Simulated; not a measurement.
# FeO2H, a composed functional: a self-consistent calculation at fixed positions

Program: an electronic-structure code (development build), plane waves with its own PAW datasets. The cell is a known structure type with other elements put in, at an estimated volume. It was generated, and needn't be a real material.

## Input

Lengths are in Å, energies in eV and positions fractional. Keys for the starting density, mixing and convergence are left out.

```yaml
crystal:
  lattice:
    - [2.836664, 0.0, 0.0]
    - [-1.418332, 2.456627, 0.0]
    - [-1.418332, 0.818876, 4.424292]
  atoms:
    - { symbol: Fe, position: [0.0, 0.0, 0.0], spin: 4.0 }
    - { symbol: O, position: [0.4051, 0.5949, 0.2153] }
    - { symbol: O, position: [0.5949, 0.4051, 0.7847] }
    - { symbol: H, position: [0.5, 0.5, 0.5] }
kpoints:
  mp_grid: { grid: [5, 5, 2], shift: [0, 0, 0] }
magnetization:
  spin_polarized: true
scf:
  occupations: { method: gaussian, width: 0.0109 }
hamiltonian:
  pseudopotentials: { kind: paw }
  xc:
    exchange: pbe
    correlation: pbe
    exx: { coeff: 0.182, omega: 0.145 }
basis:
  ecutwfc: 420
```

## Result

The hybrid ran on the mesh above. Its free energy and density were then corrected to a 7×7×4 mesh, by adding the change that a PBE run showed between the two meshes.

- Free energy: -5629.3484 eV per cell, -1407.3371 eV per atom (its zero depends on the PAW datasets)
- Valence electrons: 29
- k-points at the start of the run: 18
- Spin: collinear
- Total spin moment of the cell: about 1.0 μB

Electrons near each atom are the smooth valence density's integral over a sphere (radii in Å: Fe 1.40, O 0.95, H 0.66). The spheres may overlap, only waves up to 11 Å⁻¹ are summed, and the values aren't ionic charges. The spin moments are the program's own, from other spheres that don't overlap.

| Atom | Electrons | Spin moment, μB |
|---|---|---|
| Fe 1 | 17.18 | 0.91 |
| O 2 | 5.86 | -0.01 |
| O 3 | 5.86 | -0.01 |
| H 4 | 0.72 | 0.01 |

Long-wave Fourier components of the smooth valence density, as the integral over the cell of the density times exp(-iG·r), in electrons:

| h k l | d, Å | Re | Im |
|---|---|---|---|
| 0 0 1 | 4.424 | 14.9 | 0.00 |
| 0 1 0 | 2.416 | 3.16 | 0.00 |
| 1 0 0 | 2.416 | 3.16 | 0.00 |
| 1 -1 -1 | 2.416 | 3.16 | 0.00 |
| 0 1 1 | 2.304 | 12.5 | 0.00 |
| 1 0 -1 | 2.304 | 12.5 | 0.00 |
| 1 -1 0 | 2.304 | 12.5 | 0.00 |
| 0 0 2 | 2.212 | 3.31 | 0.00 |
| 1 0 1 | 1.974 | 4.30 | 0.00 |
| 1 -1 -2 | 1.974 | 4.30 | 0.00 |
| 0 1 -1 | 1.974 | 4.30 | 0.00 |
| 0 1 2 | 1.803 | 12.4 | 0.00 |
| 1 0 -2 | 1.803 | 12.4 | 0.00 |
| 1 -1 1 | 1.803 | 12.4 | 0.00 |

This state isn't known to be the ground state. The atoms' spin moments are those before the correction to the finer mesh. A hybrid can settle in a wrong state on a partly filled d or f shell, so these values are doubtful.
